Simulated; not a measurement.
# P2Ag2Hf2Mn, r2SCAN: a self-consistent calculation at fixed positions

Program: an electronic-structure code (development build), plane waves with its own PAW datasets. The cell is a crystal's, with a point defect. It was generated, and needn't be a real material.

## Input

Lengths are in Å, energies in eV and positions fractional. Keys for the starting density, mixing and convergence are left out.

```yaml
crystal:
  lattice:
    - [6.122887, 3.483956, 0.010216]
    - [-2.068005, 3.530794, -0.013216]
    - [0.018997, -0.013777, 6.630566]
  atoms:
    - { symbol: P, position: [0.139473, 0.498187, 0.232025] }
    - { symbol: P, position: [0.685689, 0.011198, 0.232155] }
    - { symbol: Ag, position: [0.143765, 0.581812, 0.621887] }
    - { symbol: Ag, position: [0.683405, 0.966961, 0.624656] }
    - { symbol: Hf, position: [0.964824, 0.967814, 0.005907] }
    - { symbol: Hf, position: [0.497637, 0.535509, 0.014065] }
    - { symbol: Mn, position: [0.770795, 0.547735, 0.34173] }
kpoints:
  mp_grid: { grid: [3, 5, 3], shift: [0.5, 0.0, 0.0] }
magnetization:
  spin_polarized: false
scf:
  occupations: { method: fermi_dirac }
  lower_state_search: "off"
hamiltonian:
  pseudopotentials: { kind: paw }
  xc: r2scan
total_charge: -2
basis:
  ecutwfc: 500
```

## Result

- Free energy: -52074.2938 eV per cell, -7439.1848 eV per atom (its zero depends on the PAW datasets)
- Energy extrapolated to zero smearing: -52074.1947 eV per cell
- Valence electrons: 117
- k-points at the start of the run: 23
- Spin: not polarised

Electrons near each atom are the smooth valence density's integral over a sphere (radii in Å: P 1.39, Ag 1.40, Hf 1.40, Mn 1.40). The spheres may overlap, only waves up to 11 Å⁻¹ are summed, and the values aren't ionic charges.

| Atom | Electrons |
|---|---|
| P 1 | 4.51 |
| P 2 | 5.10 |
| Ag 3 | 18.00 |
| Ag 4 | 18.09 |
| Hf 5 | 23.84 |
| Hf 6 | 23.70 |
| Mn 7 | 14.74 |

Long-wave Fourier components of the smooth valence density, as its integral over the cell times exp(-iG·r), in electrons:

| h k l | d, Å | Re | Im |
|---|---|---|---|
| 1 0 0 | 7.044 | 5.99 | 21.5 |
| 0 0 1 | 6.630 | 15.6 | 1.57 |
| 1 0 1 | 4.835 | 5.99 | -2.55 |
| 1 0 -1 | 4.821 | -13.5 | -4.89 |
| 0 1 0 | 4.091 | -9.88 | 22.6 |
| 1 -1 0 | 3.557 | 21.0 | 16.7 |
| 2 0 0 | 3.522 | 10.2 | -16.6 |
| 1 1 0 | 3.519 | 18.3 | 22.8 |
| 0 1 -1 | 3.492 | 8.85 | -12.1 |
| 0 1 1 | 3.472 | 1.54 | 10.4 |
| 0 0 2 | 3.315 | 28.0 | -22.8 |
| 1 -1 1 | 3.144 | 26.6 | -14.1 |
| 1 -1 -1 | 3.126 | 61.7 | 10.1 |
| 2 0 1 | 3.114 | 62.1 | 21.9 |

This state isn't known to be the ground state.
